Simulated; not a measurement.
# S4Tb2Na2, r2SCAN: a self-consistent calculation at fixed positions

Program: an electronic-structure code (development build), plane waves with its own PAW datasets. The cell is a known structure type with other elements put in, at an estimated volume. It was generated, and needn't be a real material.

## Input

Lengths are in Å, energies in eV and positions fractional. Keys for the starting density, mixing and convergence are left out.

```yaml
crystal:
  lattice:
    - [0.0, 6.9561166, 0.0]
    - [-2.00805996, 1.1593531, 6.79039366]
    - [2.00805996, 1.1593531, 6.79039366]
  atoms:
    - { symbol: S, position: [0.371, 0.887, 0.887] }
    - { symbol: S, position: [0.871, 0.387, 0.387] }
    - { symbol: S, position: [0.129, 0.613, 0.613] }
    - { symbol: S, position: [0.629, 0.113, 0.113] }
    - { symbol: Tb, position: [0.0, 0.0, 0.0], spin: 6.0 }
    - { symbol: Tb, position: [0.5, 0.5, 0.5], spin: -6.0 }
    - { symbol: Na, position: [0.25, 0.25, 0.25] }
    - { symbol: Na, position: [0.75, 0.75, 0.75] }
kpoints:
  mp_grid: { grid: [3, 5, 5], shift: [0.0, 0.5, 0.5] }
magnetization:
  spin_polarized: true
scf:
  occupations: { method: fermi_dirac }
hamiltonian:
  pseudopotentials: { kind: paw }
  xc: r2scan
basis:
  ecutwfc: 500
```

## Result

- Free energy: -26531.3596 eV per cell, -3316.4200 eV per atom (its zero depends on the PAW datasets)
- Energy extrapolated to zero smearing: -26531.3572 eV per cell
- Valence electrons: 80
- k-points at the start of the run: 24
- Spin: collinear
- Total spin moment of the cell: about 0.0 μB

Electrons near each atom are the smooth valence density's integral over a sphere (radii in Å: S 1.32, Tb 1.40, Na 1.40). The spheres may overlap, only waves up to 11 Å⁻¹ are summed, and the values aren't ionic charges. The spin moments are the program's own, from other spheres that don't overlap.

| Atom | Electrons | Spin moment, μB |
|---|---|---|
| S 1 | 5.40 | 0.00 |
| S 2 | 5.40 | 0.00 |
| S 3 | 5.40 | 0.00 |
| S 4 | 5.40 | 0.00 |
| Tb 5 | 16.63 | 5.94 |
| Tb 6 | 16.63 | -5.94 |
| Na 7 | 8.21 | 0.00 |
| Na 8 | 8.21 | 0.00 |

Long-wave Fourier components of the smooth valence density, as its integral over the cell times exp(-iG·r), in electrons:

| h k l | d, Å | Re | Im |
|---|---|---|---|
| 0 1 1 | 6.790 | 20.1 | 0.00 |
| 1 0 1 | 3.428 | 10.5 | 0.00 |
| 1 1 0 | 3.428 | 10.5 | 0.00 |
| 2 0 0 | 3.428 | 10.5 | 0.00 |
| 0 2 2 | 3.395 | 26.6 | 0.00 |
| 1 0 -1 | 3.292 | 25.8 | 0.00 |
| 1 -1 0 | 3.292 | 25.8 | 0.00 |
| 2 1 1 | 3.292 | 25.8 | 0.00 |
| 1 1 2 | 2.872 | 45.0 | 0.00 |
| 1 2 1 | 2.872 | 45.0 | 0.00 |
| 2 -1 -1 | 2.872 | 45.0 | 0.00 |
| 1 -2 -1 | 2.645 | 5.95 | 0.00 |
| 1 -1 -2 | 2.645 | 5.95 | 0.00 |
| 2 2 2 | 2.645 | 5.95 | 0.00 |

This state isn't known to be the ground state. An open f shell has many self-consistent states, and a run often ends in a higher one.
